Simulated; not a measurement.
# H2BaGa2, BLYP: a self-consistent calculation at fixed positions

Program: an electronic-structure code (development build), plane waves with its own PAW datasets. The cell is a slab in vacuum. It was generated, and needn't be a real material.

## Input

Lengths are in Å, energies in eV and positions fractional. Keys for the starting density, mixing and convergence are left out.

```yaml
crystal:
  lattice:
    - [4.499753, 0.0, 0.0]
    - [2.27299, 3.864666, 0.0]
    - [0.0, 0.0, 12.20223]
  atoms:
    - { symbol: H, position: [0.347412, 0.319357, 0.160193] }
    - { symbol: H, position: [0.663752, 0.653519, 0.069471] }
    - { symbol: Ba, position: [0.012002, 0.990842, 0.107884] }
    - { symbol: Ga, position: [0.346087, 0.319958, 0.298544] }
    - { symbol: Ga, position: [0.671682, 0.677898, 0.325822] }
kpoints:
  mp_grid: { grid: [5, 5, 1], shift: [0.0, 0.5, 0.0] }
magnetization:
  spin_polarized: false
scf:
  occupations: { method: fermi_dirac }
  lower_state_search: "off"
hamiltonian:
  pseudopotentials: { kind: paw }
  xc: blyp
basis:
  ecutwfc: 420
```

## Result

- Free energy: -13586.7247 eV per cell, -2717.3449 eV per atom (its zero depends on the PAW datasets)
- Energy extrapolated to zero smearing: -13586.6922 eV per cell
- Valence electrons: 38
- k-points at the start of the run: 13
- Spin: not polarised

Electrons near each atom are the smooth valence density's integral over a sphere (radii in Å: H 0.66, Ba 1.40, Ga 1.40). The spheres may overlap, only waves up to 11 Å⁻¹ are summed, and the values aren't ionic charges.

| Atom | Electrons |
|---|---|
| H 1 | 0.70 |
| H 2 | 0.65 |
| Ba 3 | 7.36 |
| Ga 4 | 12.17 |
| Ga 5 | 11.91 |

Long-wave Fourier components of the smooth valence density, as its integral over the cell times exp(-iG·r), in electrons:

| h k l | d, Å | Re | Im |
|---|---|---|---|
| 0 0 1 | 12.202 | -1.04 | -30.4 |
| 0 0 2 | 6.101 | -14.6 | 7.41 |
| 0 0 3 | 4.067 | 15.8 | 2.00 |
| 1 1 0 | 3.899 | -6.99 | 0.37 |
| 1 0 0 | 3.879 | -6.70 | 0.30 |
| 0 1 0 | 3.865 | -4.80 | 0.19 |
| 1 1 1 | 3.714 | 8.57 | 8.15 |
| 1 1 -1 | 3.714 | 5.94 | -7.04 |
| 1 0 1 | 3.696 | 6.22 | 5.94 |
| 1 0 -1 | 3.696 | 7.32 | -8.67 |
| 0 1 1 | 3.684 | 5.33 | 4.75 |
| 0 1 -1 | 3.684 | 7.05 | -6.32 |
| 1 1 2 | 3.285 | 9.46 | -13.7 |
| 1 1 -2 | 3.285 | 6.49 | 7.42 |

This state isn't known to be the ground state.
